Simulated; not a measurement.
# Pt2Cu2AsSbS4, PBE: a self-consistent calculation at fixed positions

Program: an electronic-structure code (development build), plane waves with its own PAW datasets. The cell is a crystal's, with a point defect. It was generated, and needn't be a real material.

## Input

Lengths are in Å, energies in eV and positions fractional. Keys for the starting density, mixing and convergence are left out.

```yaml
crystal:
  lattice:
    - [-5.813816, 0.007071, -0.150439]
    - [0.096557, -0.126961, 3.719838]
    - [0.038686, 7.904731, 1.591597]
  atoms:
    - { symbol: Pt, position: [0.744146, 0.867443, 0.35186] }
    - { symbol: Pt, position: [0.268386, 0.183229, 0.672299] }
    - { symbol: Cu, position: [0.760736, 0.591717, 0.876722] }
    - { symbol: Cu, position: [0.270111, 0.457719, 0.130531] }
    - { symbol: As, position: [0.151313, 0.877209, 0.47455] }
    - { symbol: Sb, position: [0.652642, 0.22169, 0.552632] }
    - { symbol: S, position: [0.343581, 0.61418, 0.834036] }
    - { symbol: S, position: [0.839183, 0.414255, 0.17301] }
    - { symbol: S, position: [0.326993, 0.909542, 0.219697] }
    - { symbol: S, position: [0.89422, 0.166352, 0.78787] }
kpoints:
  mp_grid: { grid: [3, 5, 3], shift: [0.0, 0.0, 0.0] }
magnetization:
  spin_polarized: false
scf:
  occupations: { method: fermi_dirac }
  lower_state_search: "off"
hamiltonian:
  pseudopotentials: { kind: paw }
  xc: pbe
basis:
  ecutwfc: 420
```

## Result

- Free energy: -53244.9131 eV per cell, -5324.4913 eV per atom (its zero depends on the PAW datasets)
- Energy extrapolated to zero smearing: -53244.8634 eV per cell
- Valence electrons: 128
- k-points at the start of the run: 23
- Spin: not polarised

Electrons near each atom are the smooth valence density's integral over a sphere (radii in Å: Pt 1.40, Cu 1.40, As 1.40, Sb 1.40, S 1.32). The spheres may overlap, only waves up to 11 Å⁻¹ are summed, and the values aren't ionic charges.

| Atom | Electrons |
|---|---|
| Pt 1 | 17.32 |
| Pt 2 | 17.63 |
| Cu 3 | 18.99 |
| Cu 4 | 19.24 |
| As 5 | 14.43 |
| Sb 6 | 13.62 |
| S 7 | 5.61 |
| S 8 | 5.46 |
| S 9 | 5.85 |
| S 10 | 5.81 |

Long-wave Fourier components of the smooth valence density, as its integral over the cell times exp(-iG·r), in electrons:

| h k l | d, Å | Re | Im |
|---|---|---|---|
| 0 0 1 | 7.954 | -11.6 | 2.77 |
| 1 0 0 | 5.808 | -1.56 | -1.33 |
| 1 0 -1 | 4.691 | 4.40 | 0.39 |
| 1 0 1 | 4.690 | -4.45 | -1.44 |
| 0 0 2 | 3.977 | -3.15 | -0.69 |
| 0 1 0 | 3.668 | -5.97 | -0.58 |
| 0 1 1 | 3.560 | -24.2 | 3.02 |
| 1 0 -2 | 3.282 | 42.7 | -4.65 |
| 1 0 2 | 3.281 | -39.4 | 10.9 |
| 1 -1 0 | 3.175 | 15.1 | -8.28 |
| 0 1 -1 | 3.141 | -47.8 | 5.91 |
| 1 -1 -1 | 3.105 | -15.4 | 8.42 |
| 1 1 0 | 3.032 | -8.20 | 5.62 |
| 1 1 1 | 2.970 | 8.80 | -9.23 |

This state isn't known to be the ground state.
